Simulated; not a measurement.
# F6VHfO, r2SCAN with spin-orbit coupling: a self-consistent calculation at fixed positions

Program: an electronic-structure code (development build), plane waves with its own PAW datasets. The cell is a crystal's, with a point defect. It was generated, and needn't be a real material.

## Input

Lengths are in Å, energies in eV and positions fractional. Keys for the starting density, mixing and convergence are left out.

```yaml
crystal:
  lattice:
    - [-0.023356, 4.186785, 4.143757]
    - [4.150336, 0.046924, 4.073477]
    - [4.230173, 4.196342, -0.032913]
  atoms:
    - { symbol: F, position: [0.222882, 0.254301, 0.747727] }
    - { symbol: F, position: [0.738648, 0.711676, 0.287495] }
    - { symbol: F, position: [0.745335, 0.239761, 0.247871] }
    - { symbol: F, position: [0.261716, 0.73391, 0.755841] }
    - { symbol: F, position: [0.23194, 0.771879, 0.250383] }
    - { symbol: F, position: [0.774783, 0.216241, 0.754892] }
    - { symbol: V, position: [0.510964, 0.479288, 0.485366] }
    - { symbol: Hf, position: [0.983323, 0.037558, 0.984426] }
    - { symbol: O, position: [0.801622, 0.737833, 0.740306] }
kpoints:
  mp_grid: { grid: [4, 4, 4], shift: [0.5, 0.0, 0.5] }
magnetization:
  noncollinear: true
  spin_orbit: true
scf:
  occupations: { method: fermi_dirac, width: 0.0273 }
hamiltonian:
  pseudopotentials: { kind: paw_fr }
  xc: r2scan
basis:
  ecutwfc: 500
```

## Result

- Free energy: -24052.6533 eV per cell, -2672.5170 eV per atom (its zero depends on the PAW datasets)
- Energy extrapolated to zero smearing: -24052.6176 eV per cell
- Valence electrons: 87
- k-points at the start of the run: 32
- Spin: spinor wavefunctions, with every site's spin moment under 0.01 μB

Electrons near each atom are the smooth valence density's integral over a sphere (radii in Å: F 0.96, V 1.40, Hf 1.40, O 0.95). The spheres may overlap, only waves up to 11 Å⁻¹ are summed, and the values aren't ionic charges.

| Atom | Electrons |
|---|---|
| F 1 | 6.81 |
| F 2 | 6.72 |
| F 3 | 6.79 |
| F 4 | 6.69 |
| F 5 | 6.72 |
| F 6 | 6.83 |
| V 7 | 11.91 |
| Hf 8 | 24.37 |
| O 9 | 5.26 |

Long-wave Fourier components of the smooth valence density, as its integral over the cell times exp(-iG·r), in electrons:

| h k l | d, Å | Re | Im |
|---|---|---|---|
| 0 0 1 | 4.855 | 9.55 | 6.85 |
| 1 0 0 | 4.841 | 14.4 | 8.17 |
| 1 1 1 | 4.805 | 11.0 | -7.59 |
| 0 1 0 | 4.733 | 10.3 | -0.69 |
| 0 1 1 | 4.201 | 36.6 | -2.05 |
| 1 0 1 | 4.168 | 36.7 | 5.81 |
| 1 1 0 | 4.124 | 37.3 | -2.70 |
| 1 0 -1 | 2.980 | 18.6 | -5.32 |
| 1 1 2 | 2.979 | 18.2 | 2.40 |
| 2 1 1 | 2.945 | 18.3 | -2.30 |
| 1 -1 0 | 2.939 | 17.4 | 4.34 |
| 0 1 -1 | 2.918 | 18.2 | -7.08 |
| 1 2 1 | 2.907 | 17.6 | -6.25 |
| 0 1 2 | 2.552 | 6.40 | -6.51 |

A later search on this cell and these settings reached a state 394 meV per atom lower, so the state above isn't the ground state.
